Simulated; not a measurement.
# Co2Cl4, PBE +U: a self-consistent calculation at fixed positions

Program: an electronic-structure code (development build), plane waves with its own PAW datasets. The cell is a known structure type with other elements put in, at an estimated volume. It was generated, and needn't be a real material.

## Input

Lengths are in Å, energies in eV and positions fractional. Keys for the starting density, mixing and convergence are left out.

```yaml
crystal:
  lattice:
    - [5.66256854, 0.0, 0.0]
    - [0.0, 5.66256854, 0.0]
    - [0.0, 0.0, 3.72229892]
  atoms:
    - { symbol: Co, position: [0.0, 0.0, 0.0], spin: 3.0 }
    - { symbol: Co, position: [0.5, 0.5, 0.5], spin: -3.0 }
    - { symbol: Cl, position: [0.304, 0.304, 0.0] }
    - { symbol: Cl, position: [0.696, 0.696, 0.0] }
    - { symbol: Cl, position: [0.804, 0.196, 0.5] }
    - { symbol: Cl, position: [0.196, 0.804, 0.5] }
kpoints:
  mp_grid: { grid: [3, 3, 5], shift: [0.5, 0.5, 0.0] }
magnetization:
  spin_polarized: true
scf:
  occupations: { method: fermi_dirac }
hamiltonian:
  pseudopotentials: { kind: paw }
  xc: pbe
  hubbard:
    projectors: all-electron-ortho-atomic
    sites: [{ species: Co, l: d, u_eff: 5.28 }]
basis:
  ecutwfc: 420
```

## Result

- Free energy: -14571.4093 eV per cell, -2428.5682 eV per atom (its zero depends on the PAW datasets)
- Energy extrapolated to zero smearing: -14571.4093 eV per cell
- Valence electrons: 62
- k-points at the start of the run: 12
- Spin: collinear
- Total spin moment of the cell: about 0.0 μB

Electrons near each atom are the smooth valence density's integral over a sphere (radii in Å: Co 1.39, Cl 1.28). The spheres may overlap, only waves up to 11 Å⁻¹ are summed, and the values aren't ionic charges. The spin moments are the program's own, from other spheres that don't overlap.

| Atom | Electrons | Spin moment, μB |
|---|---|---|
| Co 1 | 16.06 | 2.66 |
| Co 2 | 16.06 | -2.66 |
| Cl 3 | 6.30 | -0.02 |
| Cl 4 | 6.30 | -0.02 |
| Cl 5 | 6.30 | 0.02 |
| Cl 6 | 6.30 | 0.02 |

Long-wave Fourier components of the smooth valence density, as its integral over the cell times exp(-iG·r), in electrons:

| h k l | d, Å | Re | Im |
|---|---|---|---|
| 1 1 0 | 4.004 | 29.8 | 0.00 |
| 1 -1 0 | 4.004 | 29.8 | 0.00 |
| 0 1 1 | 3.110 | 20.2 | 0.00 |
| 0 1 -1 | 3.110 | 20.2 | 0.00 |
| 1 0 1 | 3.110 | 20.2 | 0.00 |
| 1 0 -1 | 3.110 | 20.2 | 0.00 |
| 0 2 0 | 2.831 | 14.2 | 0.00 |
| 2 0 0 | 2.831 | 14.2 | 0.00 |
| 1 1 1 | 2.726 | -10.8 | 0.00 |
| 1 1 -1 | 2.726 | -10.8 | 0.00 |
| 1 -1 1 | 2.726 | 10.8 | 0.00 |
| 1 -1 -1 | 2.726 | 10.8 | 0.00 |
| 1 2 0 | 2.532 | 6.28 | 0.00 |
| 1 -2 0 | 2.532 | -6.28 | 0.00 |

This state isn't known to be the ground state.
